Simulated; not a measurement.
# Bi4Cu4, PBE: a self-consistent calculation at fixed positions

Program: an electronic-structure code (development build), plane waves with its own PAW datasets. The cell is strained, with displaced atoms. It was generated, and needn't be a real material.

## Input

Lengths are in Å, energies in eV and positions fractional. Keys for the starting density, mixing and convergence are left out.

```yaml
crystal:
  lattice:
    - [5.360527, 0.019916, -0.128691]
    - [0.016238, 4.076453, -0.003363]
    - [-0.195096, -0.006252, 7.978534]
  atoms:
    - { symbol: Bi, position: [0.254196, 0.513039, 0.182829] }
    - { symbol: Bi, position: [0.755892, 0.529146, 0.827635] }
    - { symbol: Cu, position: [0.244629, 0.990354, 0.427333] }
    - { symbol: Cu, position: [0.757222, 0.008367, 0.586351] }
    - { symbol: Bi, position: [0.263307, 0.01482, 0.763728] }
    - { symbol: Bi, position: [0.743842, 0.979656, 0.238362] }
    - { symbol: Cu, position: [0.003384, 0.51343, 0.504915] }
    - { symbol: Cu, position: [0.497142, 0.516423, 0.513098] }
kpoints:
  mp_grid: { grid: [4, 5, 3], shift: [0.0, 0.0, 0.0] }
magnetization:
  spin_polarized: false
scf:
  occupations: { method: tetrahedron }
  lower_state_search: "off"
hamiltonian:
  pseudopotentials: { kind: paw }
  xc: pbe
basis:
  ecutwfc: 420
```

## Result

- Free energy: -76086.2259 eV per cell, -9510.7782 eV per atom (its zero depends on the PAW datasets)
- Valence electrons: 136
- k-points at the start of the run: 31
- Spin: not polarised

Electrons near each atom are the smooth valence density's integral over a sphere (radii in Å: Bi 1.40, Cu 1.40). The spheres may overlap, only waves up to 11 Å⁻¹ are summed, and the values aren't ionic charges.

| Atom | Electrons |
|---|---|
| Bi 1 | 12.79 |
| Bi 2 | 12.81 |
| Cu 3 | 18.66 |
| Cu 4 | 18.63 |
| Bi 5 | 12.82 |
| Bi 6 | 12.77 |
| Cu 7 | 18.57 |
| Cu 8 | 18.60 |

Long-wave Fourier components of the smooth valence density, as the integral over the cell of the density times exp(-iG·r), in electrons:

| h k l | d, Å | Re | Im |
|---|---|---|---|
| 0 0 1 | 7.971 | -54.3 | 3.03 |
| 1 0 0 | 5.356 | 0.03 | -0.66 |
| 1 0 -1 | 4.549 | 12.6 | 2.44 |
| 1 0 1 | 4.349 | -15.0 | 1.25 |
| 0 1 0 | 4.076 | 0.14 | 6.25 |
| 0 0 2 | 3.986 | 17.2 | -4.07 |
| 0 1 -1 | 3.631 | -4.93 | -1.80 |
| 0 1 1 | 3.627 | -1.08 | -2.13 |
| 1 0 -2 | 3.274 | -12.6 | -3.65 |
| 1 1 0 | 3.256 | -0.93 | 0.47 |
| 1 -1 0 | 3.232 | 1.00 | 0.91 |
| 1 0 2 | 3.126 | 16.2 | -0.27 |
| 1 1 -1 | 3.047 | -19.1 | 1.33 |
| 1 -1 -1 | 3.025 | -14.9 | -2.45 |

This state isn't known to be the ground state.
